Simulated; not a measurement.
# Cr3P3Nd3, PBE: a self-consistent calculation at fixed positions

Program: an electronic-structure code (development build), plane waves with its own PAW datasets. The cell is a known structure type with other elements put in, then strained and with its atoms displaced. It was generated, and needn't be a real material.

## Input

Lengths are in Å, energies in eV and positions fractional. Keys for the starting density, mixing and convergence are left out.

```yaml
crystal:
  lattice:
    - [7.100629, 0.00488, -0.137239]
    - [-3.546088, 6.398483, 0.049187]
    - [-0.070543, -0.011534, 3.677805]
  atoms:
    - { symbol: Cr, position: [0.250626, 0.970823, 0.003751] }
    - { symbol: Cr, position: [0.754459, 0.760952, 0.029522] }
    - { symbol: Cr, position: [0.983129, 0.255611, 0.999041] }
    - { symbol: P, position: [0.34133, 0.670291, 0.97615] }
    - { symbol: P, position: [0.65488, 0.359459, 0.035027] }
    - { symbol: Nd, position: [0.589345, 0.006811, 0.505542] }
    - { symbol: Nd, position: [0.399682, 0.40007, 0.468445] }
    - { symbol: Nd, position: [0.039586, 0.623976, 0.45532] }
    - { symbol: P, position: [0.030135, 0.010802, 0.523082] }
kpoints:
  mp_grid: { grid: [3, 3, 5], shift: [0.5, 0.5, 0.0] }
magnetization:
  spin_polarized: false
scf:
  occupations: { method: fermi_dirac }
  lower_state_search: "off"
hamiltonian:
  pseudopotentials: { kind: paw }
  xc: pbe
basis:
  ecutwfc: 420
```

## Result

- Free energy: -34392.7721 eV per cell, -3821.4191 eV per atom (its zero depends on the PAW datasets)
- Energy extrapolated to zero smearing: -34392.0658 eV per cell
- Valence electrons: 99
- k-points at the start of the run: 23
- Spin: not polarised

Electrons near each atom are the smooth valence density's integral over a sphere (radii in Å: Cr 1.40, P 1.39, Nd 1.40). The spheres may overlap, only waves up to 11 Å⁻¹ are summed, and the values aren't ionic charges.

| Atom | Electrons |
|---|---|
| Cr 1 | 13.39 |
| Cr 2 | 13.13 |
| Cr 3 | 13.09 |
| P 4 | 4.78 |
| P 5 | 4.65 |
| Nd 6 | 11.68 |
| Nd 7 | 11.74 |
| Nd 8 | 11.77 |
| P 9 | 4.65 |

Long-wave Fourier components of the smooth valence density, as its integral over the cell times exp(-iG·r), in electrons:

| h k l | d, Å | Re | Im |
|---|---|---|---|
| 0 1 0 | 6.401 | 6.34 | 3.32 |
| 1 0 0 | 6.210 | 4.46 | -2.96 |
| 1 -1 0 | 6.204 | 0.99 | -0.29 |
| 0 0 1 | 3.676 | 9.90 | -5.62 |
| 1 1 0 | 3.659 | -8.66 | -1.47 |
| 1 -2 0 | 3.655 | -17.4 | -4.80 |
| 2 -1 0 | 3.548 | -16.1 | 8.35 |
| 1 0 -1 | 3.215 | 9.94 | 3.81 |
| 1 -1 -1 | 3.206 | 9.94 | 1.90 |
| 0 2 0 | 3.200 | -0.56 | 4.65 |
| 0 1 -1 | 3.196 | 7.24 | -1.30 |
| 0 1 1 | 3.179 | 11.0 | 4.46 |
| 1 -1 1 | 3.121 | 5.90 | -0.94 |
| 1 0 1 | 3.114 | 11.5 | 2.52 |

This state isn't known to be the ground state.
